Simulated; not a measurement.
# P2Tl2O8, a composed functional: a self-consistent calculation at fixed positions

Program: an electronic-structure code (development build), plane waves with its own PAW datasets. The cell is strained, with displaced atoms. It was generated, and needn't be a real material.

## Input

Lengths are in Å, energies in eV and positions fractional. Keys for the starting density, mixing and convergence are left out.

```yaml
crystal:
  lattice:
    - [2.581886, 3.916831, -0.017121]
    - [2.690234, -3.989807, -0.017201]
    - [0.044985, -7.0e-05, -6.908076]
  atoms:
    - { symbol: P, position: [0.355411, 0.626295, 0.747775] }
    - { symbol: P, position: [0.649883, 0.357543, 0.24001] }
    - { symbol: Tl, position: [0.023554, 0.002997, 0.994999] }
    - { symbol: Tl, position: [0.999091, 0.986948, 0.499587] }
    - { symbol: O, position: [0.703633, 0.768388, 0.733793] }
    - { symbol: O, position: [0.302775, 0.239623, 0.242371] }
    - { symbol: O, position: [0.764171, 0.704579, 0.26085] }
    - { symbol: O, position: [0.22469, 0.283807, 0.746391] }
    - { symbol: O, position: [0.244787, 0.765839, 0.931566] }
    - { symbol: O, position: [0.749775, 0.241698, 0.428695] }
    - { symbol: O, position: [0.758164, 0.237066, 0.064733] }
    - { symbol: O, position: [0.252083, 0.767919, 0.572414] }
kpoints:
  mp_grid: { grid: [4, 4, 3], shift: [0.0, 0.5, 0.0] }
magnetization:
  spin_polarized: false
scf:
  occupations: { method: fermi_dirac }
  lower_state_search: "off"
hamiltonian:
  pseudopotentials: { kind: paw }
  xc: { exchange: slater, correlation: pbe }
basis:
  ecutwfc: 420
```

## Result

- Free energy: -27901.3127 eV per cell, -2325.1094 eV per atom (its zero depends on the PAW datasets)
- Energy extrapolated to zero smearing: -27901.3127 eV per cell
- Valence electrons: 84
- k-points at the start of the run: 24
- Spin: not polarised

Electrons near each atom are the smooth valence density's integral over a sphere (radii in Å: P 1.39, Tl 1.40, O 0.95). The spheres may overlap, only waves up to 11 Å⁻¹ are summed, and the values aren't ionic charges.

| Atom | Electrons |
|---|---|
| P 1 | 9.55 |
| P 2 | 9.93 |
| Tl 3 | 11.77 |
| Tl 4 | 11.72 |
| O 5 | 5.91 |
| O 6 | 5.90 |
| O 7 | 5.84 |
| O 8 | 5.89 |
| O 9 | 5.88 |
| O 10 | 5.84 |
| O 11 | 5.89 |
| O 12 | 5.90 |

Long-wave Fourier components of the smooth valence density, as its integral over the cell times exp(-iG·r), in electrons:

| h k l | d, Å | Re | Im |
|---|---|---|---|
| 0 0 1 | 6.908 | -0.53 | 0.42 |
| 0 1 0 | 4.442 | 15.0 | 0.26 |
| 1 0 0 | 4.330 | 13.3 | -1.09 |
| 1 -1 0 | 3.952 | 14.5 | -1.92 |
| 0 1 1 | 3.755 | -11.9 | -1.07 |
| 0 1 -1 | 3.718 | 12.1 | -2.79 |
| 1 0 1 | 3.687 | 12.6 | -1.37 |
| 1 0 -1 | 3.651 | -11.9 | -2.68 |
| 0 0 2 | 3.454 | 4.87 | -0.68 |
| 1 -1 1 | 3.431 | -10.9 | -0.23 |
| 1 -1 -1 | 3.430 | 9.33 | -0.84 |
| 0 1 2 | 2.741 | 16.2 | 0.62 |
| 1 0 2 | 2.715 | 14.8 | 0.24 |
| 0 1 -2 | 2.712 | 16.0 | 0.28 |

This state isn't known to be the ground state.
